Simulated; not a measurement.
# S, a composed functional: a self-consistent calculation at fixed positions

Program: an electronic-structure code (development build), plane waves with its own PAW datasets. The system is an isolated atom, molecule or cluster in a periodic box.

## Input

Lengths are in Å, energies in eV and positions fractional. Keys for the starting density, mixing and convergence are left out.

```yaml
crystal:
  lattice:
    - [10.399012, 0.0, 0.0]
    - [0.0, 10.918533, 0.0]
    - [0.0, 0.0, 8.523572]
  atoms:
    - { symbol: S, position: [0.015734, 0.854634, 0.891509] }
kpoints:
  mp_grid: { grid: [1, 1, 1], shift: [0.0, 0.0, 0.0] }
magnetization:
  spin_polarized: false
scf:
  occupations: { method: fermi_dirac }
  lower_state_search: "off"
hamiltonian:
  pseudopotentials: { kind: paw }
  xc: { exchange: r2scan, correlation: pbesol }
basis:
  ecutwfc: 500
```

## Result

- Free energy: -904.2248 eV per cell, -904.2248 eV per atom (its zero depends on the PAW datasets)
- Energy extrapolated to zero smearing: -904.0338 eV per cell
- Valence electrons: 6
- k-points at the start of the run: 1
- Spin: not polarised

Electrons near each atom are the smooth valence density's integral over a sphere (radii in Å: S 1.32). The spheres may overlap, only waves up to 11 Å⁻¹ are summed, and the values aren't ionic charges.

| Atom | Electrons |
|---|---|
| S 1 | 4.71 |

Long-wave Fourier components of the smooth valence density, as its integral over the cell times exp(-iG·r), in electrons:

| h k l | d, Å | Re | Im |
|---|---|---|---|
| 0 1 0 | 10.918 | 3.42 | 4.43 |
| 1 0 0 | 10.399 | 5.53 | -0.55 |
| 0 0 1 | 8.524 | 4.16 | 3.38 |
| 1 1 0 | 7.530 | 3.56 | 3.78 |
| 1 -1 0 | 7.530 | 2.75 | -4.40 |
| 0 1 1 | 6.719 | -0.12 | 5.00 |
| 0 1 -1 | 6.719 | 4.87 | 1.15 |
| 1 0 1 | 6.592 | 4.15 | 2.74 |
| 1 0 -1 | 6.592 | 3.53 | -3.50 |
| 1 1 1 | 5.643 | 0.35 | 4.64 |
| 1 1 -1 | 5.643 | 4.61 | 0.61 |
| 1 -1 1 | 5.643 | 4.40 | -1.51 |
| 1 -1 -1 | 5.643 | -0.57 | -4.61 |
| 0 2 0 | 5.459 | -1.16 | 4.42 |

This state isn't known to be the ground state.
